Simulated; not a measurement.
# Ca2Cr2O14Sr2ReDy, LDA: a self-consistent calculation at fixed positions

Program: an electronic-structure code (development build), plane waves with its own PAW datasets. The cell is a stack of two films. It was generated, and needn't be a real material.

## Input

Lengths are in Å, energies in eV and positions fractional. Keys for the starting density, mixing and convergence are left out.

```yaml
crystal:
  lattice:
    - [5.934186, 0.035398, -0.088616]
    - [2.775113, -5.258031, -0.052058]
    - [-0.16608, 0.021605, 11.395513]
  atoms:
    - { symbol: Ca, position: [0.618045, 0.96228, 0.363838] }
    - { symbol: Ca, position: [0.113503, 0.955211, 0.122698] }
    - { symbol: Cr, position: [0.114707, 0.465265, 0.363444] }
    - { symbol: Cr, position: [0.614719, 0.461425, 0.121431] }
    - { symbol: O, position: [0.045721, 0.706794, 0.286758] }
    - { symbol: O, position: [0.370863, 0.540326, 0.042086] }
    - { symbol: O, position: [0.867492, 0.542333, 0.448638] }
    - { symbol: O, position: [0.538169, 0.709336, 0.20562] }
    - { symbol: O, position: [0.692253, 0.217131, 0.203682] }
    - { symbol: O, position: [0.18595, 0.223069, 0.284436] }
    - { symbol: O, position: [0.851332, 0.396594, 0.041607] }
    - { symbol: O, position: [0.364701, 0.390911, 0.449219] }
    - { symbol: O, position: [0.991743, 0.206882, 0.689981] }
    - { symbol: O, position: [0.485899, 0.706136, 0.694024] }
    - { symbol: O, position: [0.653241, 0.876932, 0.893276] }
    - { symbol: O, position: [0.156761, 0.371296, 0.892437] }
    - { symbol: O, position: [0.148661, 0.868826, 0.894657] }
    - { symbol: O, position: [0.486336, 0.206791, 0.692918] }
    - { symbol: Sr, position: [0.97759, 0.706212, 0.690767] }
    - { symbol: Sr, position: [0.647686, 0.382299, 0.895709] }
    - { symbol: Re, position: [0.65305, 0.376374, 0.59362] }
    - { symbol: Dy, position: [0.317993, 0.039524, 0.794395] }
kpoints:
  mp_grid: { grid: [4, 4, 2], shift: [0.5, 0.5, 0.0] }
magnetization:
  spin_polarized: false
scf:
  occupations: { method: gaussian, width: 0.0708 }
  lower_state_search: "off"
hamiltonian:
  pseudopotentials: { kind: paw }
  xc: lda
basis:
  ecutwfc: 420
```

## Result

- Free energy: -45852.8156 eV per cell, -2084.2189 eV per atom (its zero depends on the PAW datasets)
- Energy extrapolated to zero smearing: -45852.7750 eV per cell
- Valence electrons: 187
- k-points at the start of the run: 16
- Spin: not polarised

Electrons near each atom are the smooth valence density's integral over a sphere (radii in Å: Ca 1.40, Cr 1.40, O 0.95, Sr 1.40, Re 1.40, Dy 1.40). The spheres may overlap, only waves up to 11 Å⁻¹ are summed, and the values aren't ionic charges.

| Atom | Electrons |
|---|---|
| Ca 1 | 8.41 |
| Ca 2 | 8.40 |
| Cr 3 | 17.58 |
| Cr 4 | 17.91 |
| O 5 | 5.77 |
| O 6 | 5.80 |
| O 7 | 5.67 |
| O 8 | 5.71 |
| O 9 | 5.73 |
| O 10 | 5.77 |
| O 11 | 5.83 |
| O 12 | 5.71 |
| O 13 | 5.57 |
| O 14 | 5.57 |
| O 15 | 5.45 |
| O 16 | 5.44 |
| O 17 | 5.47 |
| O 18 | 5.57 |
| Sr 19 | 7.92 |
| Sr 20 | 8.34 |
| Re 21 | 13.35 |
| Dy 22 | 18.71 |

Long-wave Fourier components of the smooth valence density, as its integral over the cell times exp(-iG·r), in electrons:

| h k l | d, Å | Re | Im |
|---|---|---|---|
| 0 0 1 | 11.392 | 7.68 | 5.55 |
| 0 0 2 | 5.696 | -25.2 | 5.18 |
| 0 1 0 | 5.274 | -22.5 | -17.4 |
| 1 0 0 | 5.263 | -13.4 | -3.32 |
| 1 1 0 | 5.076 | 2.61 | -12.9 |
| 1 0 -1 | 4.823 | -14.2 | 6.11 |
| 0 1 -1 | 4.794 | 4.53 | -16.8 |
| 0 1 1 | 4.779 | 14.7 | 25.8 |
| 1 0 1 | 4.734 | 1.46 | -13.5 |
| 1 1 -1 | 4.684 | 10.1 | -17.2 |
| 1 1 1 | 4.590 | 36.3 | -22.7 |
| 1 0 -2 | 3.913 | -24.4 | 2.66 |
| 0 1 -2 | 3.878 | -24.9 | -16.0 |
| 0 1 2 | 3.862 | -32.4 | 9.24 |

This state isn't known to be the ground state.
